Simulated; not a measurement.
# CsOAu5S2, a composed functional: a self-consistent calculation at fixed positions

Program: an electronic-structure code (development build), plane waves with its own PAW datasets. The cell is a known structure type with other elements put in, then strained and with its atoms displaced. It was generated, and needn't be a real material.

## Input

Lengths are in Å, energies in eV and positions fractional. Keys for the starting density, mixing and convergence are left out.

```yaml
crystal:
  lattice:
    - [4.152697, -0.036631, 0.033477]
    - [-0.036631, 4.111013, -0.035045]
    - [0.08725, -0.091336, 10.593665]
  atoms:
    - { symbol: Cs, position: [0.55522, 0.541241, 0.499931] }
    - { symbol: O, position: [0.486647, 0.491835, 0.001072] }
    - { symbol: Au, position: [0.957072, 0.976262, 0.010112] }
    - { symbol: Au, position: [0.93192, 0.534572, 0.161838] }
    - { symbol: Au, position: [0.512923, 0.935578, 0.168248] }
    - { symbol: Au, position: [0.037738, 0.504545, 0.807188] }
    - { symbol: Au, position: [0.489655, 0.018332, 0.766756] }
    - { symbol: S, position: [0.046093, 0.011608, 0.293152] }
    - { symbol: S, position: [0.932735, 0.032295, 0.660049] }
kpoints:
  mp_grid: { grid: [4, 5, 2], shift: [0.0, 0.5, 0.0] }
magnetization:
  spin_polarized: false
scf:
  occupations: { method: fermi_dirac }
  lower_state_search: "off"
hamiltonian:
  pseudopotentials: { kind: paw }
  xc: { exchange: r2scan, correlation: pbe }
basis:
  ecutwfc: 500
```

## Result

- Free energy: -73869.2534 eV per cell, -8207.6948 eV per atom (its zero depends on the PAW datasets)
- Energy extrapolated to zero smearing: -73869.1890 eV per cell
- Valence electrons: 122
- k-points at the start of the run: 22
- Spin: not polarised

Electrons near each atom are the smooth valence density's integral over a sphere (radii in Å: Cs 1.40, O 0.95, Au 1.40, S 1.32). The spheres may overlap, only waves up to 11 Å⁻¹ are summed, and the values aren't ionic charges.

| Atom | Electrons |
|---|---|
| Cs 1 | 6.74 |
| O 2 | 5.37 |
| Au 3 | 17.95 |
| Au 4 | 18.11 |
| Au 5 | 18.14 |
| Au 6 | 17.77 |
| Au 7 | 18.03 |
| S 8 | 5.47 |
| S 9 | 5.68 |

Long-wave Fourier components of the smooth valence density, as its integral over the cell times exp(-iG·r), in electrons:

| h k l | d, Å | Re | Im |
|---|---|---|---|
| 0 0 1 | 10.591 | 38.3 | 1.95 |
| 0 0 2 | 5.296 | -21.7 | -18.1 |
| 1 0 0 | 4.152 | 9.89 | 8.47 |
| 0 1 0 | 4.110 | 11.2 | 9.65 |
| 1 0 1 | 3.887 | 20.9 | 2.40 |
| 0 1 -1 | 3.854 | -3.33 | 5.65 |
| 1 0 -1 | 3.845 | 5.06 | 4.81 |
| 0 1 1 | 3.810 | 14.7 | 5.14 |
| 0 0 3 | 3.530 | -22.5 | -19.6 |
| 1 0 2 | 3.293 | 14.6 | 7.97 |
| 0 1 -2 | 3.274 | -9.16 | 7.56 |
| 1 0 -2 | 3.242 | -4.52 | 1.01 |
| 0 1 2 | 3.221 | 3.93 | -6.89 |
| 1 -1 0 | 2.947 | -18.8 | 1.03 |

This state isn't known to be the ground state.
